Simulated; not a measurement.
# As2CaCo2, a composed functional: a self-consistent calculation at fixed positions

Program: an electronic-structure code (development build), plane waves with its own PAW datasets. The cell is a known structure type with other elements put in, at an estimated volume. It was generated, and needn't be a real material.

## Input

Lengths are in Å, energies in eV and positions fractional. Keys for the starting density, mixing and convergence are left out.

```yaml
crystal:
  lattice:
    - [4.04211265, 0.0, 0.0]
    - [-2.02105632, 3.50057517, 0.0]
    - [0.0, 0.0, 6.80807586]
  atoms:
    - { symbol: As, position: [0.3333, 0.6667, 0.2583] }
    - { symbol: As, position: [0.6667, 0.3333, 0.7417] }
    - { symbol: Ca, position: [0.0, 0.0, 0.0] }
    - { symbol: Co, position: [0.3333, 0.6667, 0.6303], spin: 3.0 }
    - { symbol: Co, position: [0.6667, 0.3333, 0.3697], spin: 3.0 }
kpoints:
  mp_grid: { grid: [5, 5, 3], shift: [0, 0, 0] }
magnetization:
  spin_polarized: true
scf:
  occupations: { method: fermi_dirac }
hamiltonian:
  pseudopotentials: { kind: paw }
  xc: { exchange: pbe, correlation: pbe, exx: { coeff: 0.147 } }
basis:
  ecutwfc: 420
```

## Result

- Free energy: -21783.1931 eV per cell, -4356.6386 eV per atom (its zero depends on the PAW datasets)
- Energy extrapolated to zero smearing: -21783.1746 eV per cell
- Valence electrons: 74
- k-points at the start of the run: 24
- Spin: collinear
- Total spin moment of the cell: about 0.0 μB

Electrons near each atom are the smooth valence density's integral over a sphere (radii in Å: As 1.40, Ca 1.40, Co 1.39). The spheres may overlap, only waves up to 11 Å⁻¹ are summed, and the values aren't ionic charges. The spin moments are the program's own, from other spheres that don't overlap.

| Atom | Electrons | Spin moment, μB |
|---|---|---|
| As 1 | 14.29 | 0.01 |
| As 2 | 14.29 | -0.01 |
| Ca 3 | 8.47 | 0.00 |
| Co 4 | 16.37 | 2.07 |
| Co 5 | 16.37 | -2.07 |

Long-wave Fourier components of the smooth valence density, as the integral over the cell of the density times exp(-iG·r), in electrons:

| h k l | d, Å | Re | Im |
|---|---|---|---|
| 0 0 1 | 6.808 | -14.5 | 0.00 |
| 0 1 0 | 3.501 | -18.2 | 0.00 |
| 1 0 0 | 3.501 | -18.2 | 0.00 |
| 1 -1 0 | 3.501 | -18.2 | 0.00 |
| 0 0 2 | 3.404 | -17.4 | 0.00 |
| 0 1 1 | 3.113 | 16.7 | 0.00 |
| 0 1 -1 | 3.113 | 13.3 | 0.00 |
| 1 0 1 | 3.113 | 13.3 | 0.00 |
| 1 0 -1 | 3.113 | 16.7 | 0.00 |
| 1 -1 1 | 3.113 | 16.7 | 0.00 |
| 1 -1 -1 | 3.113 | 13.3 | 0.00 |
| 0 1 2 | 2.440 | 31.6 | 0.00 |
| 0 1 -2 | 2.440 | -3.73 | 0.00 |
| 1 0 2 | 2.440 | -3.73 | 0.00 |

This state isn't known to be the ground state.
